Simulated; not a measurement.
# NaCd2Se4, LDA: a self-consistent calculation at fixed positions

Program: an electronic-structure code (development build), plane waves with its own PAW datasets. The cell is a known structure type with other elements put in, at an estimated volume. It was generated, and needn't be a real material.

## Input

Lengths are in Å, energies in eV and positions fractional. Keys for the starting density, mixing and convergence are left out.

```yaml
crystal:
  lattice:
    - [0.0, 3.738877, 0.0]
    - [3.340731, -1.869439, 0.0]
    - [0.328895, 0.0, -12.560147]
  atoms:
    - { symbol: Na, position: [0.0, 0.0, 0.0] }
    - { symbol: Cd, position: [0.9543, 0.9086, 0.7408] }
    - { symbol: Cd, position: [0.0457, 0.0914, 0.2592] }
    - { symbol: Se, position: [0.3355, 0.671, 0.6375] }
    - { symbol: Se, position: [0.6645, 0.329, 0.3625] }
    - { symbol: Se, position: [0.338, 0.676, 0.1108] }
    - { symbol: Se, position: [0.662, 0.324, 0.8892] }
kpoints:
  mp_grid: { grid: [6, 5, 2], shift: [0.0, 0.5, 0.5] }
magnetization:
  spin_polarized: false
scf:
  occupations: { method: gaussian, width: 0.2615 }
  lower_state_search: "off"
hamiltonian:
  pseudopotentials: { kind: paw }
  xc: lda
basis:
  ecutwfc: 420
```

## Result

- Free energy: -39235.5423 eV per cell, -5605.0775 eV per atom (its zero depends on the PAW datasets)
- Energy extrapolated to zero smearing: -39235.4019 eV per cell
- Valence electrons: 113
- k-points at the start of the run: 30
- Spin: not polarised

Electrons near each atom are the smooth valence density's integral over a sphere (radii in Å: Na 1.40, Cd 1.40, Se 1.40). The spheres may overlap, only waves up to 11 Å⁻¹ are summed, and the values aren't ionic charges.

| Atom | Electrons |
|---|---|
| Na 1 | 8.79 |
| Cd 2 | 18.95 |
| Cd 3 | 18.95 |
| Se 4 | 15.02 |
| Se 5 | 15.02 |
| Se 6 | 14.97 |
| Se 7 | 14.97 |

Long-wave Fourier components of the smooth valence density, as its integral over the cell times exp(-iG·r), in electrons:

| h k l | d, Å | Re | Im |
|---|---|---|---|
| 0 0 1 | 12.560 | 10.2 | 0.00 |
| 0 0 2 | 6.280 | -26.8 | 0.00 |
| 0 0 3 | 4.187 | 22.1 | 0.00 |
| 0 1 0 | 3.340 | 9.55 | 0.00 |
| 1 0 0 | 3.263 | 10.2 | 0.00 |
| 1 -1 0 | 3.263 | 10.3 | 0.00 |
| 0 1 1 | 3.249 | -12.8 | 0.00 |
| 0 1 -1 | 3.207 | 22.0 | 0.00 |
| 1 0 1 | 3.168 | -1.77 | 0.00 |
| 1 -1 -1 | 3.168 | -1.77 | 0.00 |
| 1 0 -1 | 3.148 | 9.05 | 0.00 |
| 1 -1 1 | 3.148 | 9.05 | 0.00 |
| 0 0 4 | 3.140 | -8.49 | 0.00 |
| 0 1 2 | 2.981 | 23.8 | 0.00 |

This state isn't known to be the ground state.
